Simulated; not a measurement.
# Eu2Ni2K2O6, PBE +U: a self-consistent calculation at fixed positions

Program: an electronic-structure code (development build), plane waves with its own PAW datasets. The cell is a known structure type with other elements put in, at an estimated volume. It was generated, and needn't be a real material.

## Input

Lengths are in Å, energies in eV and positions fractional. Keys for the starting density, mixing and convergence are left out.

```yaml
crystal:
  lattice:
    - [0.0, 3.88108, 0.0]
    - [6.464605, -1.94054, 0.0]
    - [1.824706, 0.0, -7.024261]
  atoms:
    - { symbol: Eu, position: [0.65042, 0.30084, 0.92262], spin: 7.0 }
    - { symbol: Eu, position: [0.34958, 0.69916, 0.07738], spin: 7.0 }
    - { symbol: Ni, position: [0.007, 0.014, 0.22078], spin: 2.0 }
    - { symbol: Ni, position: [0.993, 0.986, 0.77922], spin: 2.0 }
    - { symbol: K, position: [0.35653, 0.71306, 0.56387] }
    - { symbol: K, position: [0.64347, 0.28694, 0.43613] }
    - { symbol: O, position: [0.8305, 0.661, 0.869] }
    - { symbol: O, position: [0.1695, 0.339, 0.131] }
    - { symbol: O, position: [0.4938, 0.9876, 0.8054] }
    - { symbol: O, position: [0.5062, 0.0124, 0.1946] }
    - { symbol: O, position: [0.1523, 0.3046, 0.726] }
    - { symbol: O, position: [0.8477, 0.6954, 0.274] }
kpoints:
  mp_grid: { grid: [5, 3, 3], shift: [0.0, 0.0, 0.5] }
magnetization:
  spin_polarized: true
scf:
  occupations: { method: cold, width: 0.0548 }
hamiltonian:
  pseudopotentials: { kind: paw }
  xc: pbe
  hubbard:
    sites:
      - { species: Eu, l: f, u_eff: 5.05 }
      - { species: Ni, l: d, u_eff: 4.14 }
    projectors: all-electron-ortho-atomic
basis:
  ecutwfc: 420
```

## Result

- Free energy: -35695.2228 eV per cell, -2974.6019 eV per atom (its zero depends on the PAW datasets)
- Energy extrapolated to zero smearing: -35695.2228 eV per cell
- Valence electrons: 124
- k-points at the start of the run: 23
- Spin: collinear
- Total spin moment of the cell: about 12.0 μB

Electrons near each atom are the smooth valence density's integral over a sphere (radii in Å: Eu 1.40, Ni 1.38, K 1.40, O 0.95). The spheres may overlap, only waves up to 11 Å⁻¹ are summed, and the values aren't ionic charges. The spin moments are the program's own, from other spheres that don't overlap.

| Atom | Electrons | Spin moment, μB |
|---|---|---|
| Eu 1 | 14.77 | 5.88 |
| Eu 2 | 14.77 | 5.88 |
| Ni 3 | 17.86 | 0.01 |
| Ni 4 | 17.86 | 0.01 |
| K 5 | 7.90 | 0.00 |
| K 6 | 7.90 | 0.00 |
| O 7 | 5.65 | -0.05 |
| O 8 | 5.65 | -0.05 |
| O 9 | 5.70 | -0.03 |
| O 10 | 5.70 | -0.03 |
| O 11 | 5.62 | -0.03 |
| O 12 | 5.62 | -0.03 |

Long-wave Fourier components of the smooth valence density, as its integral over the cell times exp(-iG·r), in electrons:

| h k l | d, Å | Re | Im |
|---|---|---|---|
| 0 0 1 | 7.024 | 28.1 | 0.00 |
| 0 1 0 | 6.257 | 22.0 | 0.00 |
| 0 1 1 | 5.394 | 8.21 | 0.00 |
| 0 1 -1 | 4.179 | -3.95 | 0.00 |
| 1 0 0 | 3.707 | 9.41 | 0.00 |
| 1 -1 0 | 3.707 | 9.41 | 0.00 |
| 0 0 2 | 3.512 | -24.5 | 0.00 |
| 0 1 2 | 3.456 | -23.9 | 0.00 |
| 1 0 1 | 3.384 | -4.07 | 0.00 |
| 1 -1 -1 | 3.384 | -4.07 | 0.00 |
| 1 0 -1 | 3.182 | 3.39 | 0.00 |
| 1 -1 1 | 3.182 | 3.39 | 0.00 |
| 0 2 1 | 3.169 | -8.55 | 0.00 |
| 0 2 0 | 3.128 | -0.45 | 0.00 |

This state isn't known to be the ground state.
